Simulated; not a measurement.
# Cu3NbN4, PBE: a self-consistent calculation at fixed positions

Program: an electronic-structure code (development build), plane waves with its own PAW datasets. The cell is a known structure type with other elements put in, at an estimated volume. It was generated, and needn't be a real material.

## Input

Lengths are in Å, energies in eV and positions fractional. Keys for the starting density, mixing and convergence are left out.

```yaml
crystal:
  lattice:
    - [4.596483, 0.0, 0.0]
    - [0.0, 4.596483, 0.0]
    - [0.0, 0.0, 4.596483]
  atoms:
    - { symbol: Cu, position: [0.5, 0.0, 0.0] }
    - { symbol: Cu, position: [0.0, 0.5, 0.0] }
    - { symbol: Cu, position: [0.0, 0.0, 0.5] }
    - { symbol: Nb, position: [0.0, 0.0, 0.0] }
    - { symbol: "N", position: [0.2426, 0.2426, 0.2426] }
    - { symbol: "N", position: [0.2426, 0.7574, 0.7574] }
    - { symbol: "N", position: [0.7574, 0.7574, 0.2426] }
    - { symbol: "N", position: [0.7574, 0.2426, 0.7574] }
kpoints:
  mp_grid: { grid: [4, 4, 4], shift: [0.5, 0.5, 0.5] }
magnetization:
  spin_polarized: false
scf:
  occupations: { method: fermi_dirac }
  lower_state_search: "off"
hamiltonian:
  pseudopotentials: { kind: paw }
  xc: pbe
basis:
  ecutwfc: 420
```

## Result

- Free energy: -25954.4468 eV per cell, -3244.3059 eV per atom (its zero depends on the PAW datasets)
- Energy extrapolated to zero smearing: -25954.3543 eV per cell
- Valence electrons: 90
- k-points at the start of the run: 4
- Spin: not polarised

Electrons near each atom are the smooth valence density's integral over a sphere (radii in Å: Cu 1.40, Nb 1.40, N 1.02). The spheres may overlap, only waves up to 11 Å⁻¹ are summed, and the values aren't ionic charges.

| Atom | Electrons |
|---|---|
| Cu 1 | 19.56 |
| Cu 2 | 19.56 |
| Cu 3 | 19.56 |
| Nb 4 | 13.28 |
| N 5 | 4.87 |
| N 6 | 4.87 |
| N 7 | 4.87 |
| N 8 | 4.87 |

Long-wave Fourier components of the smooth valence density, as its integral over the cell times exp(-iG·r), in electrons:

| h k l | d, Å | Re | Im |
|---|---|---|---|
| 0 0 1 | 4.596 | 26.9 | 0.00 |
| 0 1 0 | 4.596 | 26.9 | 0.00 |
| 1 0 0 | 4.596 | 26.9 | 0.00 |
| 0 1 1 | 3.250 | -7.30 | 0.00 |
| 0 1 -1 | 3.250 | -7.30 | 0.00 |
| 1 0 1 | 3.250 | -7.30 | 0.00 |
| 1 0 -1 | 3.250 | -7.30 | 0.00 |
| 1 1 0 | 3.250 | -7.30 | 0.00 |
| 1 -1 0 | 3.250 | -7.30 | 0.00 |
| 1 1 1 | 2.654 | -34.9 | 12.1 |
| 1 1 -1 | 2.654 | -34.9 | -12.1 |
| 1 -1 1 | 2.654 | -34.9 | -12.1 |
| 1 -1 -1 | 2.654 | -34.9 | 12.1 |
| 0 0 2 | 2.298 | 32.5 | 0.00 |

This state isn't known to be the ground state.
